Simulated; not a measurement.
# Zn2Al4O8, PBE: a self-consistent calculation at fixed positions

Program: an electronic-structure code (development build), plane waves with its own PAW datasets. The cell is strained, with displaced atoms. It was generated, and needn't be a real material.

## Input

Lengths are in Å, energies in eV and positions fractional. Keys for the starting density, mixing and convergence are left out.

```yaml
crystal:
  lattice:
    - [-0.000965, 3.97138, 3.941781]
    - [3.924471, 0.014608, 3.926207]
    - [3.927159, 3.958495, 0.01192]
  atoms:
    - { symbol: Zn, position: [0.113343, 0.133222, 0.141305] }
    - { symbol: Zn, position: [0.868331, 0.892064, 0.86935] }
    - { symbol: Al, position: [0.508985, 0.48148, 0.498432] }
    - { symbol: Al, position: [0.002368, 0.506096, 0.492854] }
    - { symbol: Al, position: [0.514833, 0.490861, 0.009524] }
    - { symbol: Al, position: [0.498507, 0.003061, 0.503466] }
    - { symbol: O, position: [0.267155, 0.25931, 0.267562] }
    - { symbol: O, position: [0.297881, 0.732421, 0.737031] }
    - { symbol: O, position: [0.260876, 0.276002, 0.689119] }
    - { symbol: O, position: [0.740008, 0.292561, 0.724384] }
    - { symbol: O, position: [0.685036, 0.261451, 0.283373] }
    - { symbol: O, position: [0.741526, 0.734233, 0.736004] }
    - { symbol: O, position: [0.279112, 0.685993, 0.26764] }
    - { symbol: O, position: [0.749766, 0.736085, 0.293529] }
kpoints:
  mp_grid: { grid: [4, 4, 4], shift: [0.0, 0.5, 0.5] }
magnetization:
  spin_polarized: false
scf:
  occupations: { method: fermi_dirac }
  lower_state_search: "off"
hamiltonian:
  pseudopotentials: { kind: paw }
  xc: pbe
basis:
  ecutwfc: 420
```

## Result

- Free energy: -13341.8199 eV per cell, -952.9871 eV per atom (its zero depends on the PAW datasets)
- Energy extrapolated to zero smearing: -13341.8199 eV per cell
- Valence electrons: 84
- k-points at the start of the run: 32
- Spin: not polarised

Electrons near each atom are the smooth valence density's integral over a sphere (radii in Å: Zn 1.40, Al 1.40, O 0.95). The spheres may overlap, only waves up to 11 Å⁻¹ are summed, and the values aren't ionic charges.

| Atom | Electrons |
|---|---|
| Zn 1 | 11.89 |
| Zn 2 | 12.33 |
| Al 3 | 4.91 |
| Al 4 | 4.90 |
| Al 5 | 4.61 |
| Al 6 | 4.84 |
| O 7 | 5.96 |
| O 8 | 5.89 |
| O 9 | 5.98 |
| O 10 | 5.96 |
| O 11 | 6.05 |
| O 12 | 5.94 |
| O 13 | 5.98 |
| O 14 | 5.93 |

Long-wave Fourier components of the smooth valence density, as the integral over the cell of the density times exp(-iG·r), in electrons:

| h k l | d, Å | Re | Im |
|---|---|---|---|
| 1 0 0 | 4.558 | 5.23 | 0.82 |
| 1 1 1 | 4.556 | -5.01 | 0.52 |
| 0 0 1 | 4.538 | 2.75 | -0.64 |
| 0 1 0 | 4.534 | 4.97 | -1.50 |
| 1 0 1 | 3.958 | -1.12 | 0.91 |
| 1 1 0 | 3.928 | 0.47 | 1.71 |
| 0 1 1 | 3.926 | -0.76 | 1.77 |
| 2 1 1 | 2.798 | -17.6 | 0.85 |
| 1 1 2 | 2.788 | -17.7 | 1.44 |
| 1 -1 0 | 2.787 | 17.8 | 2.42 |
| 0 1 -1 | 2.778 | 17.9 | 0.63 |
| 1 0 -1 | 2.778 | 17.7 | 0.40 |
| 1 2 1 | 2.776 | -17.3 | 3.33 |
| 2 1 2 | 2.388 | -5.74 | 0.45 |

This state isn't known to be the ground state.
